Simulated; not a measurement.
# Ir3CeC2, a composed functional: a self-consistent calculation at fixed positions

Program: an electronic-structure code (development build), plane waves with its own PAW datasets. The cell is a known structure type with other elements put in, at an estimated volume. It was generated, and needn't be a real material.

## Input

Lengths are in Å, energies in eV and positions fractional. Keys for the starting density, mixing and convergence are left out.

```yaml
crystal:
  lattice:
    - [5.15549065, 0.0, 0.0]
    - [-2.57774532, 4.46478903, 0.0]
    - [0.0, 0.0, 3.60369542]
  atoms:
    - { symbol: Ir, position: [0.5, 0.0, 0.5] }
    - { symbol: Ir, position: [0.5, 0.5, 0.5] }
    - { symbol: Ir, position: [0.0, 0.5, 0.5] }
    - { symbol: Ce, position: [0.0, 0.0, 0.0] }
    - { symbol: C, position: [0.3333, 0.6667, 0.0] }
    - { symbol: C, position: [0.6666, 0.3333, 0.0] }
kpoints:
  mp_grid: { grid: [4, 4, 5], shift: [0.0, 0.0, 0.5] }
magnetization:
  spin_polarized: false
scf:
  occupations: { method: fermi_dirac }
  lower_state_search: standard
hamiltonian:
  pseudopotentials: { kind: paw }
  xc: { exchange: r2scan, correlation: pbesol }
basis:
  ecutwfc: 500
```

## Result

- Free energy: -42988.4445 eV per cell, -7164.7408 eV per atom (its zero depends on the PAW datasets)
- Energy extrapolated to zero smearing: -42988.3323 eV per cell
- Valence electrons: 71
- k-points at the start of the run: 21
- Spin: not polarised

Electrons near each atom are the smooth valence density's integral over a sphere (radii in Å: Ir 1.40, Ce 1.40, C 1.06). The spheres may overlap, only waves up to 11 Å⁻¹ are summed, and the values aren't ionic charges.

| Atom | Electrons |
|---|---|
| Ir 1 | 16.32 |
| Ir 2 | 16.31 |
| Ir 3 | 16.31 |
| Ce 4 | 9.35 |
| C 5 | 3.62 |
| C 6 | 3.62 |

Long-wave Fourier components of the smooth valence density, as its integral over the cell times exp(-iG·r), in electrons:

| h k l | d, Å | Re | Im |
|---|---|---|---|
| 0 1 0 | 4.465 | -8.77 | 0.00 |
| 1 0 0 | 4.465 | -8.78 | 0.00 |
| 1 -1 0 | 4.465 | -8.78 | 0.00 |
| 0 0 1 | 3.604 | -23.5 | 0.00 |
| 0 1 1 | 2.804 | 11.1 | 0.00 |
| 0 1 -1 | 2.804 | 11.1 | 0.00 |
| 1 0 1 | 2.804 | 11.1 | 0.00 |
| 1 0 -1 | 2.804 | 11.1 | 0.00 |
| 1 -1 1 | 2.804 | 11.1 | 0.00 |
| 1 -1 -1 | 2.804 | 11.1 | 0.00 |
| 1 1 0 | 2.578 | -1.61 | 0.00 |
| 1 -2 0 | 2.578 | -1.61 | 0.00 |
| 2 -1 0 | 2.578 | -1.61 | 0.00 |
| 0 2 0 | 2.232 | 21.3 | 0.00 |

This state isn't known to be the ground state.
